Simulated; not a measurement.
# Se2Na2AgCu, PBE +U with spin-orbit coupling: a self-consistent calculation at fixed positions

Program: an electronic-structure code (development build), plane waves with its own PAW datasets. The cell is a crystal's, with a point defect. It was generated, and needn't be a real material.

## Input

Lengths are in Å, energies in eV and positions fractional. Keys for the starting density, mixing and convergence are left out.

```yaml
crystal:
  lattice:
    - [4.234629, -0.063004, 0.020496]
    - [-0.063004, 4.099163, -0.027751]
    - [0.034094, -0.046161, 6.883176]
  atoms:
    - { symbol: Se, position: [0.268028, 0.216148, 0.745833] }
    - { symbol: Se, position: [0.744979, 0.759487, 0.26004] }
    - { symbol: Na, position: [0.274938, 0.317205, 0.174664] }
    - { symbol: Na, position: [0.81693, 0.797672, 0.854231] }
    - { symbol: Ag, position: [0.784021, 0.191759, 0.444551] }
    - { symbol: Cu, position: [0.281603, 0.72349, 0.523556], spin: 1, spin_axis: [0.00495, -0.00671, 0.99997] }
kpoints:
  mp_grid: { grid: [4, 5, 3], shift: [0.5, 0.5, 0.0] }
magnetization:
  noncollinear: true
  spin_orbit: true
scf:
  occupations: { method: fermi_dirac }
hamiltonian:
  pseudopotentials: { kind: paw_fr }
  xc: pbe
  hubbard:
    sites: [{ species: Cu, l: d, u_eff: 1.27 }]
    projectors: all-electron-ortho-atomic
total_charge: -2
basis:
  ecutwfc: 420
```

## Result

- Free energy: -28110.2596 eV per cell, -4685.0433 eV per atom (its zero depends on the PAW datasets)
- Energy extrapolated to zero smearing: -28110.2146 eV per cell
- Valence electrons: 90
- k-points at the start of the run: 60
- Spin: spinor wavefunctions, with every site's spin moment under 0.01 μB

Electrons near each atom are the smooth valence density's integral over a sphere (radii in Å: Se 1.40, Na 1.40, Ag 1.40, Cu 1.40). The spheres may overlap, only waves up to 11 Å⁻¹ are summed, and the values aren't ionic charges.

| Atom | Electrons |
|---|---|
| Se 1 | 15.25 |
| Se 2 | 15.59 |
| Na 3 | 8.51 |
| Na 4 | 8.48 |
| Ag 5 | 18.54 |
| Cu 6 | 18.63 |

Eigenvalues of the Hubbard occupation matrices (spin and orbital together):

- Cu 6 3d: 0.98 0.98 0.99 0.99 0.99 0.99 0.99 0.99 0.99 0.99

Long-wave Fourier components of the smooth valence density, as its integral over the cell times exp(-iG·r), in electrons:

| h k l | d, Å | Re | Im |
|---|---|---|---|
| 0 0 1 | 6.883 | -26.6 | -4.08 |
| 1 0 0 | 4.233 | 0.00 | -1.80 |
| 0 1 0 | 4.098 | 5.31 | 2.62 |
| 1 0 1 | 3.621 | 21.4 | 3.35 |
| 1 0 -1 | 3.591 | -18.2 | 1.72 |
| 0 1 -1 | 3.542 | -8.22 | -6.16 |
| 0 1 1 | 3.500 | 3.66 | 1.78 |
| 0 0 2 | 3.441 | -4.07 | 6.33 |
| 1 -1 0 | 2.990 | 9.97 | 10.6 |
| 1 1 0 | 2.901 | -5.15 | 8.53 |
| 1 -1 1 | 2.759 | 35.9 | -10.2 |
| 1 -1 -1 | 2.726 | 20.0 | -11.1 |
| 1 0 2 | 2.683 | -22.9 | 3.51 |
| 1 1 -1 | 2.676 | -30.5 | 3.73 |

This state isn't known to be the ground state.
